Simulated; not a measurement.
# Rh2Te4, PBE with spin-orbit coupling: a self-consistent calculation at fixed positions

Program: an electronic-structure code (development build), plane waves with its own PAW datasets. The cell matches entry 9009118 of the Crystallography Open Database, at 1.022 times its volume per atom.

## Input

Lengths are in Å, energies in eV and positions fractional. Keys for the starting density, mixing and convergence are left out.

```yaml
crystal:
  lattice:
    - [7.89792451, 0.0, 0.0]
    - [-1.97448113, 3.41990205, 0.0]
    - [0.0, 0.0, 5.44997087]
  atoms:
    - { symbol: Rh, position: [0.0, 0.0, 0.0], spin: 1, spin_axis: [0.0, 0.0, 1.0] }
    - { symbol: Rh, position: [0.5, 0.0, 0.0], spin: 1, spin_axis: [0.0, 0.0, 1.0] }
    - { symbol: Te, position: [0.166665, 0.66667, 0.25] }
    - { symbol: Te, position: [0.666665, 0.66667, 0.25] }
    - { symbol: Te, position: [0.333335, 0.33333, 0.75] }
    - { symbol: Te, position: [0.833335, 0.33333, 0.75] }
kpoints:
  mp_grid: { grid: [3, 5, 4], shift: [0.0, 0.0, 0.0] }
magnetization:
  noncollinear: true
  spin_orbit: true
scf:
  occupations: { method: methfessel_paxton, width: 0.0711 }
hamiltonian:
  pseudopotentials: { kind: paw_fr }
  xc: pbe
basis:
  ecutwfc: 420
```

## Result

- Free energy: -40742.3866 eV per cell, -6790.3978 eV per atom (its zero depends on the PAW datasets)
- Energy extrapolated to zero smearing: -40742.3863 eV per cell
- Valence electrons: 98
- k-points at the start of the run: 31
- Spin: spinor wavefunctions, with every site's spin moment under 0.01 μB

Electrons near each atom are the smooth valence density's integral over a sphere (radii in Å: Rh 1.40, Te 1.40). The spheres may overlap, only waves up to 11 Å⁻¹ are summed, and the values aren't ionic charges.

| Atom | Electrons |
|---|---|
| Rh 1 | 16.43 |
| Rh 2 | 16.43 |
| Te 3 | 14.10 |
| Te 4 | 14.10 |
| Te 5 | 14.10 |
| Te 6 | 14.10 |

Long-wave Fourier components of the smooth valence density, as its integral over the cell times exp(-iG·r), in electrons:

| h k l | d, Å | Re | Im |
|---|---|---|---|
| 0 0 1 | 5.450 | 29.2 | 0.00 |
| 0 1 0 | 3.420 | 2.96 | 0.00 |
| 2 -1 0 | 3.420 | 2.95 | 0.00 |
| 2 0 0 | 3.420 | 2.95 | 0.00 |
| 0 1 1 | 2.897 | 52.1 | 0.00 |
| 0 1 -1 | 2.897 | -10.6 | 0.00 |
| 2 -1 1 | 2.897 | 52.1 | 0.00 |
| 2 -1 -1 | 2.897 | -10.6 | 0.00 |
| 2 0 1 | 2.897 | -10.6 | 0.00 |
| 2 0 -1 | 2.897 | 52.2 | 0.00 |
| 0 0 2 | 2.725 | -14.6 | 0.00 |
| 0 1 2 | 2.131 | 27.5 | 0.00 |
| 0 1 -2 | 2.131 | 27.6 | 0.00 |
| 2 -1 2 | 2.131 | 27.5 | 0.00 |

This state isn't known to be the ground state.
